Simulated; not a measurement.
# SnHgKSe4, r2SCAN: a self-consistent calculation at fixed positions

Program: an electronic-structure code (development build), plane waves with its own PAW datasets. The cell is a crystal's, with a point defect. It was generated, and needn't be a real material.

## Input

Lengths are in Å, energies in eV and positions fractional. Keys for the starting density, mixing and convergence are left out.

```yaml
crystal:
  lattice:
    - [-4.198712, 4.081818, 3.642048]
    - [4.16454, -3.924701, 3.419975]
    - [4.270147, 3.996137, -3.459646]
  atoms:
    - { symbol: Sn, position: [0.529798, 0.474423, 0.012366] }
    - { symbol: Hg, position: [0.030844, 0.040181, 0.013659] }
    - { symbol: K, position: [0.466084, 0.967534, 0.492387] }
    - { symbol: Se, position: [0.573183, 0.585071, 0.68212] }
    - { symbol: Se, position: [0.432228, 0.058951, 0.01004] }
    - { symbol: Se, position: [0.975818, 0.98778, 0.350482] }
    - { symbol: Se, position: [0.099672, 0.477636, 0.01824] }
kpoints:
  mp_grid: { grid: [4, 4, 3], shift: [0.0, 0.5, 0.5] }
magnetization:
  spin_polarized: false
scf:
  occupations: { method: fermi_dirac }
  lower_state_search: "off"
hamiltonian:
  pseudopotentials: { kind: paw }
  xc: r2scan
basis:
  ecutwfc: 500
```

## Result

- Free energy: -43323.6355 eV per cell, -6189.0908 eV per atom (its zero depends on the PAW datasets)
- Energy extrapolated to zero smearing: -43323.5440 eV per cell
- Valence electrons: 107
- k-points at the start of the run: 24
- Spin: not polarised

Electrons near each atom are the smooth valence density's integral over a sphere (radii in Å: Sn 1.40, Hg 1.40, K 1.40, Se 1.40). The spheres may overlap, only waves up to 11 Å⁻¹ are summed, and the values aren't ionic charges.

| Atom | Electrons |
|---|---|
| Sn 1 | 12.07 |
| Hg 2 | 18.57 |
| K 3 | 7.82 |
| Se 4 | 14.90 |
| Se 5 | 14.92 |
| Se 6 | 14.86 |
| Se 7 | 14.81 |

Long-wave Fourier components of the smooth valence density, as its integral over the cell times exp(-iG·r), in electrons:

| h k l | d, Å | Re | Im |
|---|---|---|---|
| 0 0 1 | 5.883 | 35.7 | -3.80 |
| 1 -1 0 | 5.780 | 29.0 | -1.15 |
| 1 0 -1 | 5.439 | 13.5 | 5.97 |
| 1 0 0 | 5.435 | -1.52 | -8.38 |
| 0 1 0 | 5.385 | 13.3 | -3.43 |
| 0 1 -1 | 5.198 | 0.96 | 4.33 |
| 1 -1 -1 | 4.217 | -0.10 | -4.94 |
| 1 -1 1 | 4.035 | 0.09 | -2.42 |
| 1 1 -1 | 3.528 | -16.5 | 6.57 |
| 0 1 1 | 3.338 | -9.70 | -33.3 |
| 2 -1 -1 | 3.325 | -0.22 | 40.0 |
| 1 0 -2 | 3.305 | 1.34 | -33.7 |
| 1 0 1 | 3.302 | 1.73 | -33.7 |
| 2 -1 0 | 3.278 | 13.5 | 32.8 |

This state isn't known to be the ground state.
